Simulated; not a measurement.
# NiO, PBE +U with spin-orbit coupling: a self-consistent calculation at fixed positions

Program: an electronic-structure code (development build), plane waves with its own PAW datasets. The cell is a known structure type with other elements put in, at an estimated volume, with no exact symmetry. It was generated, and needn't be a real material.

## Input

Lengths are in Å, energies in eV and positions fractional. Keys for the starting density, mixing and convergence are left out.

```yaml
crystal:
  lattice:
    - [0.0, 2.11802964, 2.11802964]
    - [2.11802964, 0.0, 2.11802964]
    - [2.11802964, 2.11802964, 0.0]
  atoms:
    - { symbol: Ni, position: [0.014206445, 0.990110533, 0.975235432] }
    - { symbol: O, position: [0.503702362, 0.501302998, 0.492274987] }
kpoints:
  mp_grid: { grid: [7, 7, 7], shift: [0.0, 0.0, 0.0] }
magnetization:
  noncollinear: true
  spin_orbit: true
scf:
  occupations: { method: fermi_dirac }
hamiltonian:
  pseudopotentials: { kind: paw_fr }
  xc: pbe
  hubbard:
    projectors: all-electron-ortho-atomic
    sites: [{ species: Ni, l: d, u_eff: 6.52 }]
basis:
  ecutwfc: 420
```

## Result

- Free energy: -6403.6267 eV per cell, -3201.8134 eV per atom (its zero depends on the PAW datasets)
- Energy extrapolated to zero smearing: -6403.6257 eV per cell
- Valence electrons: 24
- k-points at the start of the run: 172
- Spin: spinor wavefunctions, with every site's spin moment under 0.01 μB

Electrons near each atom are the smooth valence density's integral over a sphere (radii in Å: Ni 1.38, O 0.95). The spheres may overlap, only waves up to 11 Å⁻¹ are summed, and the values aren't ionic charges.

| Atom | Electrons |
|---|---|
| Ni 1 | 17.48 |
| O 2 | 5.67 |

Eigenvalues of the Hubbard occupation matrices (spin and orbital together):

- Ni 1 3d: 0.20 0.20 0.99 0.99 1.00 1.00 1.00 1.00 1.00 1.00

Long-wave Fourier components of the smooth valence density, as its integral over the cell times exp(-iG·r), in electrons:

| h k l | d, Å | Re | Im |
|---|---|---|---|
| 0 0 1 | 2.446 | 8.15 | 1.70 |
| 0 1 0 | 2.446 | 8.28 | 0.79 |
| 1 0 0 | 2.446 | 8.25 | -0.99 |
| 1 1 1 | 2.446 | 8.19 | 1.49 |
| 0 1 1 | 2.118 | 13.9 | 2.50 |
| 1 0 1 | 2.118 | 14.2 | 0.81 |
| 1 1 0 | 2.118 | 14.2 | -0.40 |
| 0 1 -1 | 1.498 | 9.61 | -0.84 |
| 1 0 -1 | 1.498 | 9.41 | -2.04 |
| 1 1 2 | 1.498 | 9.32 | 2.32 |
| 1 2 1 | 1.498 | 9.50 | 1.51 |
| 1 -1 0 | 1.498 | 9.57 | -1.22 |
| 2 1 1 | 1.498 | 9.63 | 0.30 |
| 0 1 2 | 1.277 | 4.68 | 2.18 |

A later search on this cell and these settings reached a state 682 meV per atom lower, so the state above isn't the ground state.
